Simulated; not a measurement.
# ReCaBa2O6, PBE +U with spin-orbit coupling: a self-consistent calculation at fixed positions

Program: an electronic-structure code (development build), plane waves with its own PAW datasets. The cell is a known structure type with other elements put in, at an estimated volume. It was generated, and needn't be a real material.

## Input

Lengths are in Å, energies in eV and positions fractional. Keys for the starting density, mixing and convergence are left out.

```yaml
crystal:
  lattice:
    - [0.0, 4.23514375, 4.23514375]
    - [4.23514375, 0.0, 4.23514375]
    - [4.23514375, 4.23514375, 0.0]
  atoms:
    - { symbol: Re, position: [0.0, 0.0, 0.0] }
    - { symbol: Ca, position: [0.5, 0.5, 0.5] }
    - { symbol: Ba, position: [0.25, 0.25, 0.25] }
    - { symbol: Ba, position: [0.75, 0.75, 0.75] }
    - { symbol: O, position: [0.769176224, 0.230823776, 0.230823776] }
    - { symbol: O, position: [0.230823776, 0.769176224, 0.769176224] }
    - { symbol: O, position: [0.230823776, 0.769176224, 0.230823776] }
    - { symbol: O, position: [0.769176224, 0.230823776, 0.769176224] }
    - { symbol: O, position: [0.230823776, 0.230823776, 0.769176224] }
    - { symbol: O, position: [0.769176224, 0.769176224, 0.230823776] }
kpoints:
  mp_grid: { grid: [4, 4, 4], shift: [0.0, 0.0, 0.0] }
magnetization:
  noncollinear: true
  spin_orbit: true
scf:
  occupations: { method: fermi_dirac }
hamiltonian:
  pseudopotentials: { kind: paw_fr }
  xc: pbe
  hubbard:
    projectors: all-electron-ortho-atomic
    sites: [{ species: Re, l: d, u_eff: 2.92 }]
basis:
  ecutwfc: 420
```

## Result

- Free energy: -28032.0714 eV per cell, -2803.2071 eV per atom (its zero depends on the PAW datasets)
- Energy extrapolated to zero smearing: -28031.9961 eV per cell
- Valence electrons: 81
- k-points at the start of the run: 8
- Spin: spinor wavefunctions, with every site's spin moment under 0.01 μB

Electrons near each atom are the smooth valence density's integral over a sphere (radii in Å: Re 1.40, Ca 1.40, Ba 1.40, O 0.95). The spheres may overlap, only waves up to 11 Å⁻¹ are summed, and the values aren't ionic charges.

| Atom | Electrons |
|---|---|
| Re 1 | 14.36 |
| Ca 2 | 8.80 |
| Ba 3 | 7.34 |
| Ba 4 | 7.34 |
| O 5 | 5.69 |
| O 6 | 5.69 |
| O 7 | 5.69 |
| O 8 | 5.69 |
| O 9 | 5.69 |
| O 10 | 5.69 |

Eigenvalues of the Hubbard occupation matrices (spin and orbital together):

- Re 1 5d: 0.38 0.38 0.42 0.42 0.42 0.42 0.58 0.58 0.58 0.58

Long-wave Fourier components of the smooth valence density, as the integral over the cell of the density times exp(-iG·r), in electrons:

| h k l | d, Å | Re | Im |
|---|---|---|---|
| 0 0 1 | 4.890 | 7.64 | 0.00 |
| 0 1 0 | 4.890 | 7.64 | 0.00 |
| 1 0 0 | 4.890 | 7.64 | 0.00 |
| 1 1 1 | 4.890 | 7.64 | 0.00 |
| 0 1 1 | 4.235 | 17.5 | 0.00 |
| 1 0 1 | 4.235 | 17.5 | 0.00 |
| 1 1 0 | 4.235 | 17.5 | 0.00 |
| 0 1 -1 | 2.995 | 11.9 | 0.00 |
| 1 0 -1 | 2.995 | 11.9 | 0.00 |
| 1 1 2 | 2.995 | 11.9 | 0.00 |
| 1 2 1 | 2.995 | 11.9 | 0.00 |
| 1 -1 0 | 2.995 | 11.9 | 0.00 |
| 2 1 1 | 2.995 | 11.9 | 0.00 |
| 0 1 2 | 2.554 | 0.80 | 0.00 |

A later search on this cell and these settings reached a state 15 meV per atom lower, so the state above isn't the ground state.
